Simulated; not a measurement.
# Si, r2SCAN: a self-consistent calculation at fixed positions

Program: an electronic-structure code (development build), plane waves with its own PAW datasets. The system is an isolated atom, molecule or cluster in a periodic box.

## Input

Lengths are in Å, energies in eV and positions fractional. Keys for the starting density, mixing and convergence are left out.

```yaml
crystal:
  lattice:
    - [11.585875, 0.0, 0.0]
    - [0.0, 9.248074, 0.0]
    - [0.0, 0.0, 10.557313]
  atoms:
    - { symbol: Si, position: [0.941551, 0.765913, 0.98654] }
kpoints:
  mp_grid: { grid: [1, 1, 1], shift: [0.0, 0.0, 0.0] }
magnetization:
  spin_polarized: false
scf:
  occupations: { method: gaussian, width: 0.1312 }
  lower_state_search: "off"
hamiltonian:
  pseudopotentials: { kind: paw }
  xc: r2scan
basis:
  ecutwfc: 500
```

## Result

- Free energy: -633.3189 eV per cell, -633.3189 eV per atom (its zero depends on the PAW datasets)
- Energy extrapolated to zero smearing: -633.2177 eV per cell
- Valence electrons: 4
- k-points at the start of the run: 1
- Spin: not polarised

Electrons near each atom are the smooth valence density's integral over a sphere (radii in Å: Si 1.40). The spheres may overlap, only waves up to 11 Å⁻¹ are summed, and the values aren't ionic charges.

| Atom | Electrons |
|---|---|
| Si 1 | 2.53 |

Long-wave Fourier components of the smooth valence density, as its integral over the cell times exp(-iG·r), in electrons:

| h k l | d, Å | Re | Im |
|---|---|---|---|
| 1 0 0 | 11.586 | 3.37 | 1.30 |
| 0 0 1 | 10.557 | 3.53 | 0.30 |
| 0 1 0 | 9.248 | 0.34 | 3.40 |
| 1 0 1 | 7.803 | 2.89 | 1.40 |
| 1 0 -1 | 7.803 | 3.08 | 0.90 |
| 1 1 0 | 7.228 | -0.82 | 2.99 |
| 1 -1 0 | 7.228 | 1.40 | -2.77 |
| 0 1 1 | 6.957 | 0.05 | 3.04 |
| 0 1 -1 | 6.957 | 0.56 | 2.99 |
| 1 1 1 | 5.964 | -0.95 | 2.59 |
| 1 1 -1 | 5.964 | -0.50 | 2.71 |
| 1 -1 1 | 5.964 | 1.44 | -2.35 |
| 1 -1 -1 | 5.964 | 1.03 | -2.56 |
| 2 0 0 | 5.793 | 2.00 | 1.80 |

This state isn't known to be the ground state.
